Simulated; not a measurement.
# Na2Sc2Se4, a composed functional: a self-consistent calculation at fixed positions

Program: an electronic-structure code (development build), plane waves with its own PAW datasets. The cell is a slab in vacuum. It was generated, and needn't be a real material.

## Input

Lengths are in Å, energies in eV and positions fractional. Keys for the starting density, mixing and convergence are left out.

```yaml
crystal:
  lattice:
    - [6.709742, 0.0, 0.0]
    - [-2.447583, -7.031908, 0.0]
    - [0.0, 0.0, 19.36094868]
  atoms:
    - { symbol: Na, position: [0.751572, 0.99492, 0.44247711] }
    - { symbol: Na, position: [0.233817, 0.993885, 0.56097193] }
    - { symbol: Sc, position: [0.230202, 0.488131, 0.43902807] }
    - { symbol: Sc, position: [0.741012, 0.502497, 0.55554538] }
    - { symbol: Se, position: [0.97489, 0.725328, 0.44180627] }
    - { symbol: Se, position: [0.439517, 0.704407, 0.55596736] }
    - { symbol: Se, position: [0.499795, 0.286017, 0.44556526] }
    - { symbol: Se, position: [0.971887, 0.294326, 0.55123203] }
kpoints:
  mp_grid: { grid: [3, 3, 1], shift: [0.5, 0.0, 0.0] }
magnetization:
  spin_polarized: false
scf:
  occupations: { method: fermi_dirac, width: 0.0784 }
  lower_state_search: "off"
hamiltonian:
  pseudopotentials: { kind: paw }
  xc: { exchange: { rpbe: 0.65, pbe: 0.35 }, correlation: pbe }
efield:
  axis: 3
  dipole_correction: true
basis:
  ecutwfc: 420
```

## Result

- Free energy: -29152.9597 eV per cell, -3644.1200 eV per atom (its zero depends on the PAW datasets)
- Energy extrapolated to zero smearing: -29152.9595 eV per cell
- Valence electrons: 104
- k-points at the start of the run: 5
- Spin: not polarised

Electrons near each atom are the smooth valence density's integral over a sphere (radii in Å: Na 1.40, Sc 1.40, Se 1.40). The spheres may overlap, only waves up to 11 Å⁻¹ are summed, and the values aren't ionic charges.

| Atom | Electrons |
|---|---|
| Na 1 | 8.17 |
| Na 2 | 8.16 |
| Sc 3 | 9.26 |
| Sc 4 | 9.34 |
| Se 5 | 14.94 |
| Se 6 | 14.92 |
| Se 7 | 14.95 |
| Se 8 | 15.01 |

Long-wave Fourier components of the smooth valence density, as its integral over the cell times exp(-iG·r), in electrons:

| h k l | d, Å | Re | Im |
|---|---|---|---|
| 0 0 1 | 19.361 | -96.4 | -0.68 |
| 0 0 2 | 9.681 | 75.5 | 1.06 |
| 0 1 0 | 7.032 | -16.5 | 0.26 |
| 0 1 1 | 6.609 | 15.0 | -0.35 |
| 0 1 -1 | 6.609 | 15.6 | 0.40 |
| 0 0 3 | 6.454 | -46.0 | -0.98 |
| 1 0 0 | 6.337 | 2.10 | -0.46 |
| 1 0 1 | 6.022 | -0.62 | -0.46 |
| 1 0 -1 | 6.022 | -3.30 | 0.95 |
| 1 -1 0 | 5.738 | -3.37 | -1.17 |
| 0 1 2 | 5.689 | -11.4 | 0.06 |
| 0 1 -2 | 5.689 | -12.6 | -1.58 |
| 1 -1 1 | 5.502 | -4.11 | -2.18 |
| 1 -1 -1 | 5.502 | 10.5 | 4.14 |

This state isn't known to be the ground state.
